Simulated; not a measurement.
# TiRb2Cl6, PBE: a self-consistent calculation at fixed positions

Program: an electronic-structure code (development build), plane waves with its own PAW datasets. The cell matches entry 1010193 of the Crystallography Open Database, at 1.036 times its volume per atom.

## Input

Lengths are in Å, energies in eV and positions fractional. Keys for the starting density, mixing and convergence are left out.

```yaml
crystal:
  lattice:
    - [0.0, 5.020446, 5.020446]
    - [5.020446, 0.0, 5.020446]
    - [5.020446, 5.020446, 0.0]
  atoms:
    - { symbol: Ti, position: [0.0, 0.0, 0.0] }
    - { symbol: Rb, position: [0.25, 0.25, 0.25] }
    - { symbol: Rb, position: [0.75, 0.75, 0.75] }
    - { symbol: Cl, position: [0.765, 0.235, 0.235] }
    - { symbol: Cl, position: [0.235, 0.765, 0.235] }
    - { symbol: Cl, position: [0.235, 0.765, 0.765] }
    - { symbol: Cl, position: [0.765, 0.235, 0.765] }
    - { symbol: Cl, position: [0.235, 0.235, 0.765] }
    - { symbol: Cl, position: [0.765, 0.765, 0.235] }
kpoints:
  mp_grid: { grid: [3, 3, 3], shift: [0.0, 0.0, 0.0] }
magnetization:
  spin_polarized: false
scf:
  occupations: { method: fermi_dirac, width: 0.1027 }
  lower_state_search: "off"
hamiltonian:
  pseudopotentials: { kind: paw }
  xc: pbe
basis:
  ecutwfc: 420
```

## Result

- Free energy: -15527.7604 eV per cell, -1725.3067 eV per atom (its zero depends on the PAW datasets)
- Energy extrapolated to zero smearing: -15527.7603 eV per cell
- Valence electrons: 72
- k-points at the start of the run: 4
- Spin: not polarised

Electrons near each atom are the smooth valence density's integral over a sphere (radii in Å: Ti 1.40, Rb 1.40, Cl 1.28). The spheres may overlap, only waves up to 11 Å⁻¹ are summed, and the values aren't ionic charges.

| Atom | Electrons |
|---|---|
| Ti 1 | 11.01 |
| Rb 2 | 7.44 |
| Rb 3 | 7.44 |
| Cl 4 | 6.23 |
| Cl 5 | 6.23 |
| Cl 6 | 6.23 |
| Cl 7 | 6.23 |
| Cl 8 | 6.23 |
| Cl 9 | 6.23 |

Long-wave Fourier components of the smooth valence density, as its integral over the cell times exp(-iG·r), in electrons:

| h k l | d, Å | Re | Im |
|---|---|---|---|
| 0 1 0 | 5.797 | 13.3 | 0.00 |
| 1 0 0 | 5.797 | 13.3 | 0.00 |
| 1 1 1 | 5.797 | 13.3 | 0.00 |
| 0 0 1 | 5.797 | 13.3 | 0.00 |
| 0 1 1 | 5.020 | 7.84 | 0.00 |
| 1 0 1 | 5.020 | 7.84 | 0.00 |
| 1 1 0 | 5.020 | 7.84 | 0.00 |
| 1 -1 0 | 3.550 | 9.70 | 0.00 |
| 1 2 1 | 3.550 | 9.70 | 0.00 |
| 2 1 1 | 3.550 | 9.70 | 0.00 |
| 0 1 -1 | 3.550 | 9.70 | 0.00 |
| 1 0 -1 | 3.550 | 9.70 | 0.00 |
| 1 1 2 | 3.550 | 9.70 | 0.00 |
| 0 2 1 | 3.027 | 6.49 | 0.00 |

This state isn't known to be the ground state.
